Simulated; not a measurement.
# Mg4Sn4Sr4, a composed functional: a self-consistent calculation at fixed positions

Program: an electronic-structure code (development build), plane waves with its own PAW datasets. The cell is a known structure type with other elements put in, at an estimated volume, with no exact symmetry. It was generated, and needn't be a real material.

## Input

Lengths are in Å, energies in eV and positions fractional. Keys for the starting density, mixing and convergence are left out.

```yaml
crystal:
  lattice:
    - [8.07610798, 0.02012056, 0.01757712]
    - [0.01210186, 4.71255087, 0.04866406]
    - [0.01880178, 0.08654703, 8.6601768]
  atoms:
    - { symbol: Mg, position: [0.660761, 0.296924, 0.079379] }
    - { symbol: Mg, position: [0.839778, 0.660184, 0.533535] }
    - { symbol: Mg, position: [0.097878, 0.281671, 0.416842] }
    - { symbol: Mg, position: [0.358322, 0.722024, 0.954475] }
    - { symbol: Sn, position: [0.28724, 0.20837, 0.099632] }
    - { symbol: Sn, position: [0.22444, 0.805927, 0.584027] }
    - { symbol: Sn, position: [0.744304, 0.254423, 0.420789] }
    - { symbol: Sn, position: [0.675037, 0.781347, 0.941143] }
    - { symbol: Sr, position: [0.491389, 0.196551, 0.711025] }
    - { symbol: Sr, position: [0.954395, 0.698929, 0.198087] }
    - { symbol: Sr, position: [0.981803, 0.235959, 0.845858] }
    - { symbol: Sr, position: [0.509895, 0.696664, 0.298548] }
kpoints:
  mp_grid: { grid: [3, 4, 2], shift: [0.0, 0.5, 0.0] }
magnetization:
  spin_polarized: false
scf:
  occupations: { method: gaussian, width: 0.1612 }
  lower_state_search: "off"
hamiltonian:
  pseudopotentials: { kind: paw }
  xc: { exchange: { rpbe: 0.76, b88: 0.24 }, correlation: vwn5 }
basis:
  ecutwfc: 420
```

## Result

- Free energy: -46512.8790 eV per cell, -3876.0732 eV per atom (its zero depends on the PAW datasets)
- Energy extrapolated to zero smearing: -46512.8706 eV per cell
- Valence electrons: 136
- k-points at the start of the run: 12
- Spin: not polarised

Electrons near each atom are the smooth valence density's integral over a sphere (radii in Å: Mg 1.40, Sn 1.40, Sr 1.40). The spheres may overlap, only waves up to 11 Å⁻¹ are summed, and the values aren't ionic charges.

| Atom | Electrons |
|---|---|
| Mg 1 | 9.16 |
| Mg 2 | 9.18 |
| Mg 3 | 8.97 |
| Mg 4 | 9.13 |
| Sn 5 | 12.47 |
| Sn 6 | 12.38 |
| Sn 7 | 12.65 |
| Sn 8 | 12.64 |
| Sr 9 | 8.11 |
| Sr 10 | 8.15 |
| Sr 11 | 8.04 |
| Sr 12 | 8.16 |

Long-wave Fourier components of the smooth valence density, as the integral over the cell of the density times exp(-iG·r), in electrons:

| h k l | d, Å | Re | Im |
|---|---|---|---|
| 0 0 1 | 8.659 | 2.95 | -8.14 |
| 1 0 0 | 8.076 | -5.89 | 5.67 |
| 1 0 1 | 5.918 | -13.4 | -3.42 |
| 1 0 -1 | 5.893 | -22.8 | 0.42 |
| 0 1 0 | 4.712 | -3.11 | -1.68 |
| 0 0 2 | 4.329 | 26.5 | 0.82 |
| 0 1 1 | 4.174 | -5.25 | 9.33 |
| 0 1 -1 | 4.104 | 11.8 | -6.92 |
| 1 1 0 | 4.079 | -1.94 | -13.6 |
| 1 -1 0 | 4.061 | -5.61 | -4.39 |
| 2 0 0 | 4.038 | -17.7 | -2.72 |
| 1 0 2 | 3.822 | -15.9 | 8.33 |
| 1 0 -2 | 3.809 | 17.2 | 1.20 |
| 1 1 1 | 3.718 | -8.56 | 2.82 |

This state isn't known to be the ground state.
